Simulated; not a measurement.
# InNi2, PBEsol: a self-consistent calculation at fixed positions

Program: an electronic-structure code (development build), plane waves with its own PAW datasets. The cell is a crystal's, with a point defect. It was generated, and needn't be a real material.

## Input

Lengths are in Å, energies in eV and positions fractional. Keys for the starting density, mixing and convergence are left out.

```yaml
crystal:
  lattice:
    - [0.013227, 3.220887, 3.244394]
    - [3.320209, -0.003288, 3.260909]
    - [3.311383, 3.228576, 0.005538]
  atoms:
    - { symbol: In, position: [0.981148, 0.952497, 0.0645] }
    - { symbol: Ni, position: [0.219123, 0.2786, 0.232709] }
    - { symbol: Ni, position: [0.715124, 0.758467, 0.788337] }
kpoints:
  mp_grid: { grid: [5, 5, 5], shift: [0.5, 0.0, 0.0] }
magnetization:
  spin_polarized: false
scf:
  occupations: { method: gaussian, width: 0.0657 }
  lower_state_search: "off"
hamiltonian:
  pseudopotentials: { kind: paw }
  xc: pbesol
basis:
  ecutwfc: 420
```

## Result

- Free energy: -17132.4079 eV per cell, -5710.8026 eV per atom (its zero depends on the PAW datasets)
- Energy extrapolated to zero smearing: -17132.4065 eV per cell
- Valence electrons: 49
- k-points at the start of the run: 63
- Spin: not polarised

Electrons near each atom are the smooth valence density's integral over a sphere (radii in Å: In 1.40, Ni 1.38). The spheres may overlap, only waves up to 11 Å⁻¹ are summed, and the values aren't ionic charges.

| Atom | Electrons |
|---|---|
| In 1 | 11.45 |
| Ni 2 | 17.10 |
| Ni 3 | 17.07 |

Long-wave Fourier components of the smooth valence density, as the integral over the cell of the density times exp(-iG·r), in electrons:

| h k l | d, Å | Re | Im |
|---|---|---|---|
| 0 1 0 | 3.777 | 6.61 | 2.86 |
| 1 1 1 | 3.772 | 5.94 | 0.03 |
| 0 0 1 | 3.763 | 13.4 | -3.86 |
| 1 0 0 | 3.751 | 8.44 | 0.96 |
| 0 1 1 | 3.309 | -19.6 | 4.26 |
| 1 1 0 | 3.250 | -20.6 | 0.77 |
| 1 0 1 | 3.226 | -19.7 | -6.19 |
| 1 2 1 | 2.326 | 28.9 | -0.42 |
| 1 1 2 | 2.312 | 27.8 | -3.14 |
| 1 0 -1 | 2.311 | 27.1 | 9.06 |
| 1 -1 0 | 2.308 | 27.8 | 6.40 |
| 0 1 -1 | 2.293 | 27.0 | 2.53 |
| 2 1 1 | 2.286 | 28.1 | 6.02 |
| 1 2 2 | 1.991 | 8.96 | -1.12 |

This state isn't known to be the ground state. Spin polarisation was switched off, and a magnetic state may lie much lower.
